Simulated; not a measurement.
# O, PBE: a self-consistent calculation at fixed positions

Program: an electronic-structure code (development build), plane waves with its own PAW datasets. The system is an isolated atom, molecule or cluster in a periodic box.

## Input

Lengths are in Å, energies in eV and positions fractional. Keys for the starting density, mixing and convergence are left out.

```yaml
crystal:
  lattice:
    - [8.343699, 0.0, 0.0]
    - [0.0, 9.036226, 0.0]
    - [0.0, 0.0, 6.315002]
  atoms:
    - { symbol: O, position: [0.97787, 0.714416, 0.071475] }
kpoints:
  mp_grid: { grid: [1, 1, 1], shift: [0.0, 0.0, 0.0] }
magnetization:
  spin_polarized: false
scf:
  occupations: { method: fermi_dirac }
  lower_state_search: "off"
hamiltonian:
  pseudopotentials: { kind: paw }
  xc: pbe
basis:
  ecutwfc: 420
```

## Result

- Free energy: -560.3368 eV per cell, -560.3368 eV per atom (its zero depends on the PAW datasets)
- Energy extrapolated to zero smearing: -560.1459 eV per cell
- Valence electrons: 6
- k-points at the start of the run: 1
- Spin: not polarised

Electrons near each atom are the smooth valence density's integral over a sphere (radii in Å: O 0.95). The spheres may overlap, only waves up to 11 Å⁻¹ are summed, and the values aren't ionic charges.

| Atom | Electrons |
|---|---|
| O 1 | 5.00 |

Long-wave Fourier components of the smooth valence density, as its integral over the cell times exp(-iG·r), in electrons:

| h k l | d, Å | Re | Im |
|---|---|---|---|
| 0 1 0 | 9.036 | -1.27 | 5.60 |
| 1 0 0 | 8.344 | 5.64 | 0.79 |
| 0 0 1 | 6.315 | 4.95 | -2.39 |
| 1 1 0 | 6.130 | -1.94 | 5.11 |
| 1 -1 0 | 6.130 | -0.46 | -5.44 |
| 0 1 1 | 5.176 | 1.18 | 5.14 |
| 0 1 -1 | 5.176 | -3.28 | 4.12 |
| 1 0 1 | 5.035 | 4.98 | -1.60 |
| 1 0 -1 | 5.035 | 4.35 | 2.90 |
| 0 2 0 | 4.518 | -4.57 | -2.19 |
| 1 1 1 | 4.399 | 0.43 | 5.01 |
| 1 1 -1 | 4.399 | -3.65 | 3.46 |
| 1 -1 1 | 4.399 | -2.56 | -4.33 |
| 1 -1 -1 | 4.399 | 1.79 | -4.70 |

This state isn't known to be the ground state.
